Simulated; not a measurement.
# Rb2Yb2S4, PBE +U: a self-consistent calculation at fixed positions

Program: an electronic-structure code (development build), plane waves with its own PAW datasets. The cell is a known structure type with other elements put in, at an estimated volume. It was generated, and needn't be a real material.

## Input

Lengths are in Å, energies in eV and positions fractional. Keys for the starting density, mixing and convergence are left out.

```yaml
crystal:
  lattice:
    - [0.0, 6.6583307, 0.0]
    - [-1.92209433, 1.10972509, 7.58017706]
    - [1.92209433, 1.10972509, 7.58017706]
  atoms:
    - { symbol: Rb, position: [0.0, 0.0, 0.0] }
    - { symbol: Rb, position: [0.5, 0.5, 0.5] }
    - { symbol: Yb, position: [0.25, 0.25, 0.25], spin: 1.0 }
    - { symbol: Yb, position: [0.75, 0.75, 0.75], spin: -1.0 }
    - { symbol: S, position: [0.385945, 0.842165, 0.842165] }
    - { symbol: S, position: [0.885945, 0.342165, 0.342165] }
    - { symbol: S, position: [0.114055, 0.657835, 0.657835] }
    - { symbol: S, position: [0.614055, 0.157835, 0.157835] }
kpoints:
  mp_grid: { grid: [3, 5, 5], shift: [0.5, 0.5, 0.5] }
magnetization:
  spin_polarized: true
scf:
  occupations: { method: fermi_dirac }
hamiltonian:
  pseudopotentials: { kind: paw }
  xc: pbe
  hubbard:
    projectors: all-electron-ortho-atomic
    sites: [{ species: Yb, l: f, u_eff: 5.7 }]
    double_counting: amf
basis:
  ecutwfc: 420
```

## Result

- Free energy: -37748.3257 eV per cell, -4718.5407 eV per atom (its zero depends on the PAW datasets)
- Energy extrapolated to zero smearing: -37748.3257 eV per cell
- Valence electrons: 90
- k-points at the start of the run: 24
- Spin: collinear
- Total spin moment of the cell: about 0.0 μB

Electrons near each atom are the smooth valence density's integral over a sphere (radii in Å: Rb 1.40, Yb 1.40, S 1.32). The spheres may overlap, only waves up to 11 Å⁻¹ are summed, and the values aren't ionic charges. The spin moments are the program's own, from other spheres that don't overlap.

| Atom | Electrons | Spin moment, μB |
|---|---|---|
| Rb 1 | 7.50 | 0.00 |
| Rb 2 | 7.50 | 0.00 |
| Yb 3 | 22.02 | 0.99 |
| Yb 4 | 22.02 | -0.99 |
| S 5 | 5.49 | 0.00 |
| S 6 | 5.49 | 0.00 |
| S 7 | 5.49 | 0.00 |
| S 8 | 5.49 | 0.00 |

Long-wave Fourier components of the smooth valence density, as the integral over the cell of the density times exp(-iG·r), in electrons:

| h k l | d, Å | Re | Im |
|---|---|---|---|
| 0 1 1 | 7.580 | -37.6 | 0.00 |
| 0 2 2 | 3.790 | 37.0 | 0.00 |
| 1 1 0 | 3.294 | -23.1 | 0.00 |
| 1 0 1 | 3.294 | -23.1 | 0.00 |
| 2 0 0 | 3.294 | -23.1 | 0.00 |
| 2 1 1 | 3.195 | 31.1 | 0.00 |
| 1 0 -1 | 3.195 | 31.1 | 0.00 |
| 1 -1 0 | 3.195 | 31.1 | 0.00 |
| 1 1 2 | 2.873 | 48.1 | 0.00 |
| 1 2 1 | 2.873 | 48.1 | 0.00 |
| 2 -1 -1 | 2.873 | 48.1 | 0.00 |
| 2 2 2 | 2.686 | -17.6 | 0.00 |
| 1 -1 -2 | 2.686 | -17.6 | 0.00 |
| 1 -2 -1 | 2.686 | -17.6 | 0.00 |

This state isn't known to be the ground state.
